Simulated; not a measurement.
# Cs2Cu4Cd6, a composed functional: a self-consistent calculation at fixed positions

Program: an electronic-structure code (development build), plane waves with its own PAW datasets. The cell is a known structure type with other elements put in, then strained and with its atoms displaced. It was generated, and needn't be a real material.

## Input

Lengths are in Å, energies in eV and positions fractional. Keys for the starting density, mixing and convergence are left out.

```yaml
crystal:
  lattice:
    - [4.739295, 5.937966, 0.013161]
    - [4.713031, -5.916935, 0.010632]
    - [-0.013753, -0.00117, -5.463593]
  atoms:
    - { symbol: Cs, position: [0.666293, 0.321873, 0.749474] }
    - { symbol: Cs, position: [0.337266, 0.670253, 0.216154] }
    - { symbol: Cu, position: [0.872887, 0.842626, 0.009391] }
    - { symbol: Cu, position: [0.165735, 0.138492, 0.504645] }
    - { symbol: Cu, position: [0.127373, 0.117359, 0.991947] }
    - { symbol: Cu, position: [0.818746, 0.84688, 0.527699] }
    - { symbol: Cd, position: [0.110014, 0.874041, 0.76503] }
    - { symbol: Cd, position: [0.878477, 0.113081, 0.262868] }
    - { symbol: Cd, position: [0.579491, 0.844233, 0.74954] }
    - { symbol: Cd, position: [0.401854, 0.156391, 0.221813] }
    - { symbol: Cd, position: [0.852919, 0.614238, 0.249636] }
    - { symbol: Cd, position: [0.183016, 0.399103, 0.724265] }
kpoints:
  mp_grid: { grid: [3, 3, 4], shift: [0.0, 0.5, 0.5] }
magnetization:
  spin_polarized: false
scf:
  occupations: { method: fermi_dirac }
  lower_state_search: "off"
hamiltonian:
  pseudopotentials: { kind: paw }
  xc: { exchange: { rpw86: 0.23, slater: 0.77 }, correlation: lyp }
basis:
  ecutwfc: 420
```

## Result

- Free energy: -85903.4471 eV per cell, -7158.6206 eV per atom (its zero depends on the PAW datasets)
- Energy extrapolated to zero smearing: -85903.3870 eV per cell
- Valence electrons: 214
- k-points at the start of the run: 18
- Spin: not polarised

Electrons near each atom are the smooth valence density's integral over a sphere (radii in Å: Cs 1.40, Cu 1.40, Cd 1.40). The spheres may overlap, only waves up to 11 Å⁻¹ are summed, and the values aren't ionic charges.

| Atom | Electrons |
|---|---|
| Cs 1 | 6.68 |
| Cs 2 | 6.70 |
| Cu 3 | 19.18 |
| Cu 4 | 18.86 |
| Cu 5 | 19.02 |
| Cu 6 | 18.95 |
| Cd 7 | 19.19 |
| Cd 8 | 18.95 |
| Cd 9 | 18.93 |
| Cd 10 | 18.86 |
| Cd 11 | 18.99 |
| Cd 12 | 18.84 |

Long-wave Fourier components of the smooth valence density, as its integral over the cell times exp(-iG·r), in electrons:

| h k l | d, Å | Re | Im |
|---|---|---|---|
| 1 0 0 | 7.407 | 49.6 | -2.09 |
| 0 1 0 | 7.375 | 57.5 | 6.06 |
| 1 -1 0 | 5.927 | 69.8 | -4.53 |
| 0 0 1 | 5.463 | 1.97 | 3.54 |
| 1 1 0 | 4.726 | -34.4 | 4.07 |
| 1 0 -1 | 4.406 | -18.4 | -0.32 |
| 0 1 -1 | 4.398 | 25.0 | 3.25 |
| 1 0 1 | 4.388 | 26.9 | -4.96 |
| 0 1 1 | 4.382 | -15.9 | 4.84 |
| 1 -1 -1 | 4.018 | 22.9 | -14.3 |
| 1 -1 1 | 4.016 | -24.1 | -8.48 |
| 2 0 0 | 3.703 | -20.6 | 3.43 |
| 0 2 0 | 3.687 | -20.7 | -2.56 |
| 2 -1 0 | 3.652 | 35.4 | -10.3 |

This state isn't known to be the ground state.
